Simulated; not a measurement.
# O7Be4Te, PBE: a self-consistent calculation at fixed positions

Program: an electronic-structure code (development build), plane waves with its own PAW datasets. The cell is strained, with displaced atoms. It was generated, and needn't be a real material.

## Input

Lengths are in Å, energies in eV and positions fractional. Keys for the starting density, mixing and convergence are left out.

```yaml
crystal:
  lattice:
    - [-0.124652, 3.824784, 3.788968]
    - [3.89298, -0.11163, 3.775946]
    - [3.742607, 3.66139, 0.038742]
  atoms:
    - { symbol: O, position: [0.735006, 0.756786, 0.778808] }
    - { symbol: O, position: [0.723794, 0.236077, 0.244257] }
    - { symbol: O, position: [0.787912, 0.240093, 0.704282] }
    - { symbol: O, position: [0.302566, 0.692472, 0.725954] }
    - { symbol: O, position: [0.261676, 0.74367, 0.272148] }
    - { symbol: O, position: [0.74773, 0.745345, 0.265768] }
    - { symbol: O, position: [0.23903, 0.27921, 0.79116] }
    - { symbol: Be, position: [0.620428, 0.619414, 0.638461] }
    - { symbol: Be, position: [0.11571, 0.626847, 0.630935] }
    - { symbol: Be, position: [0.646348, 0.618368, 0.113261] }
    - { symbol: Be, position: [0.621536, 0.151839, 0.612252] }
    - { symbol: Te, position: [0.982431, 0.979086, 0.04132] }
kpoints:
  mp_grid: { grid: [4, 4, 4], shift: [0.0, 0.5, 0.5] }
magnetization:
  spin_polarized: false
scf:
  occupations: { method: fermi_dirac }
  lower_state_search: "off"
hamiltonian:
  pseudopotentials: { kind: paw }
  xc: pbe
basis:
  ecutwfc: 420
```

## Result

- Free energy: -11328.2139 eV per cell, -944.0178 eV per atom (its zero depends on the PAW datasets)
- Energy extrapolated to zero smearing: -11328.2122 eV per cell
- Valence electrons: 66
- k-points at the start of the run: 32
- Spin: not polarised

Electrons near each atom are the smooth valence density's integral over a sphere (radii in Å: O 0.95, Be 1.31, Te 1.40). The spheres may overlap, only waves up to 11 Å⁻¹ are summed, and the values aren't ionic charges.

| Atom | Electrons |
|---|---|
| O 1 | 5.95 |
| O 2 | 5.95 |
| O 3 | 5.83 |
| O 4 | 5.84 |
| O 5 | 5.85 |
| O 6 | 6.00 |
| O 7 | 5.75 |
| Be 8 | 4.97 |
| Be 9 | 5.19 |
| Be 10 | 4.72 |
| Be 11 | 4.40 |
| Te 12 | 15.21 |

Long-wave Fourier components of the smooth valence density, as the integral over the cell of the density times exp(-iG·r), in electrons:

| h k l | d, Å | Re | Im |
|---|---|---|---|
| 1 0 0 | 4.516 | 8.47 | 8.10 |
| 0 1 0 | 4.494 | 7.90 | 7.90 |
| 1 1 1 | 4.327 | 6.90 | -6.17 |
| 0 0 1 | 4.268 | 8.82 | 3.43 |
| 0 1 1 | 3.873 | 15.6 | -4.75 |
| 1 0 1 | 3.791 | 15.4 | -1.61 |
| 1 1 0 | 3.763 | 15.2 | 3.00 |
| 1 -1 0 | 2.812 | 5.28 | 5.52 |
| 1 2 1 | 2.709 | 5.42 | -0.89 |
| 2 1 1 | 2.690 | 3.94 | 4.64 |
| 1 0 -1 | 2.689 | 3.56 | 2.06 |
| 0 1 -1 | 2.652 | 3.58 | 4.35 |
| 1 1 2 | 2.617 | 3.59 | -9.57 |
| 0 2 1 | 2.374 | 8.72 | -1.04 |

This state isn't known to be the ground state.
